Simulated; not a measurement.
# Be2B, HSE06: a self-consistent calculation at fixed positions

Program: an electronic-structure code (development build), plane waves with its own PAW datasets. The cell matches entry 9009052 of the Crystallography Open Database, at 1.037 times its volume per atom.

## Input

Lengths are in Å, energies in eV and positions fractional. Keys for the starting density, mixing and convergence are left out.

```yaml
crystal:
  lattice:
    - [0.0, 2.363512, 2.363512]
    - [2.363512, 0.0, 2.363512]
    - [2.363512, 2.363512, 0.0]
  atoms:
    - { symbol: Be, position: [0.25, 0.25, 0.25] }
    - { symbol: Be, position: [0.75, 0.75, 0.75] }
    - { symbol: B, position: [0.0, 0.0, 0.0] }
kpoints:
  mp_grid: { grid: [4, 4, 4], shift: [0, 0, 0] }
magnetization:
  spin_polarized: false
scf:
  occupations: { method: fermi_dirac }
hamiltonian:
  pseudopotentials: { kind: paw }
  xc: hse06
basis:
  ecutwfc: 420
```

## Result

The hybrid ran on the mesh above. Its free energy and density were then corrected to a 7×7×7 mesh, by adding the change that a PBE run showed between the two meshes.

- Free energy: -341.3877 eV per cell, -113.7959 eV per atom (its zero depends on the PAW datasets)
- Valence electrons: 7
- k-points at the start of the run: 8
- Spin: not polarised

Electrons near each atom are the smooth valence density's integral over a sphere (radii in Å: Be 1.31, B 1.15). The spheres may overlap, only waves up to 11 Å⁻¹ are summed, and the values aren't ionic charges.

| Atom | Electrons |
|---|---|
| Be 1 | 2.31 |
| Be 2 | 2.31 |
| B 3 | 2.94 |

Long-wave Fourier components of the smooth valence density, as its integral over the cell times exp(-iG·r), in electrons:

| h k l | d, Å | Re | Im |
|---|---|---|---|
| 0 0 1 | 2.729 | 1.20 | 0.00 |
| 0 1 0 | 2.729 | 1.20 | 0.00 |
| 1 0 0 | 2.729 | 1.20 | 0.00 |
| 1 1 1 | 2.729 | 1.20 | 0.00 |
| 0 1 1 | 2.364 | 0.40 | 0.00 |
| 1 0 1 | 2.364 | 0.40 | 0.00 |
| 1 1 0 | 2.364 | 0.40 | 0.00 |
| 0 1 -1 | 1.671 | 0.04 | 0.00 |
| 1 0 -1 | 1.671 | 0.04 | 0.00 |
| 1 1 2 | 1.671 | 0.04 | 0.00 |
| 1 2 1 | 1.671 | 0.04 | 0.00 |
| 1 -1 0 | 1.671 | 0.04 | 0.00 |
| 2 1 1 | 1.671 | 0.04 | 0.00 |
| 0 1 2 | 1.425 | -0.04 | 0.00 |

This state isn't known to be the ground state.
